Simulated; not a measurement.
# EuSe, PBE: a self-consistent calculation at fixed positions

Program: an electronic-structure code (development build), plane waves with its own PAW datasets. The cell is a known structure type with other elements put in, then strained and with its atoms displaced. It was generated, and needn't be a real material.

## Input

Lengths are in Å, energies in eV and positions fractional. Keys for the starting density, mixing and convergence are left out.

```yaml
crystal:
  lattice:
    - [-0.005472, 3.090653, 3.116714]
    - [3.114701, 0.009231, 3.10201]
    - [3.107421, 3.06867, 0.016512]
  atoms:
    - { symbol: Eu, position: [0.032151, 0.991763, 0.011672] }
    - { symbol: Se, position: [0.526418, 0.441682, 0.482636] }
kpoints:
  mp_grid: { grid: [5, 5, 5], shift: [0.5, 0.5, 0.0] }
magnetization:
  spin_polarized: false
scf:
  occupations: { method: fermi_dirac }
  lower_state_search: "off"
hamiltonian:
  pseudopotentials: { kind: paw }
  xc: pbe
basis:
  ecutwfc: 420
```

## Result

- Free energy: -14232.6584 eV per cell, -7116.3292 eV per atom (its zero depends on the PAW datasets)
- Energy extrapolated to zero smearing: -14232.2134 eV per cell
- Valence electrons: 33
- k-points at the start of the run: 63
- Spin: not polarised

Electrons near each atom are the smooth valence density's integral over a sphere (radii in Å: Eu 1.40, Se 1.40). The spheres may overlap, only waves up to 11 Å⁻¹ are summed, and the values aren't ionic charges.

| Atom | Electrons |
|---|---|
| Eu 1 | 14.73 |
| Se 2 | 15.11 |

Long-wave Fourier components of the smooth valence density, as its integral over the cell times exp(-iG·r), in electrons:

| h k l | d, Å | Re | Im |
|---|---|---|---|
| 1 0 0 | 3.592 | -1.10 | -0.22 |
| 1 1 1 | 3.583 | -0.73 | -6.19 |
| 0 1 0 | 3.569 | -0.25 | -3.79 |
| 0 0 1 | 3.558 | -1.01 | -2.14 |
| 0 1 1 | 3.114 | 19.9 | 4.91 |
| 1 1 0 | 3.101 | 20.8 | 0.74 |
| 1 0 1 | 3.075 | 20.6 | -3.31 |
| 1 2 1 | 2.198 | 13.4 | 4.14 |
| 1 0 -1 | 2.197 | 15.0 | -3.18 |
| 2 1 1 | 2.195 | 14.7 | -1.62 |
| 1 -1 0 | 2.192 | 13.9 | -6.02 |
| 1 1 2 | 2.183 | 14.2 | 1.44 |
| 0 1 -1 | 2.172 | 14.8 | 2.98 |
| 1 -1 -1 | 1.878 | -0.49 | 3.33 |

This state isn't known to be the ground state.
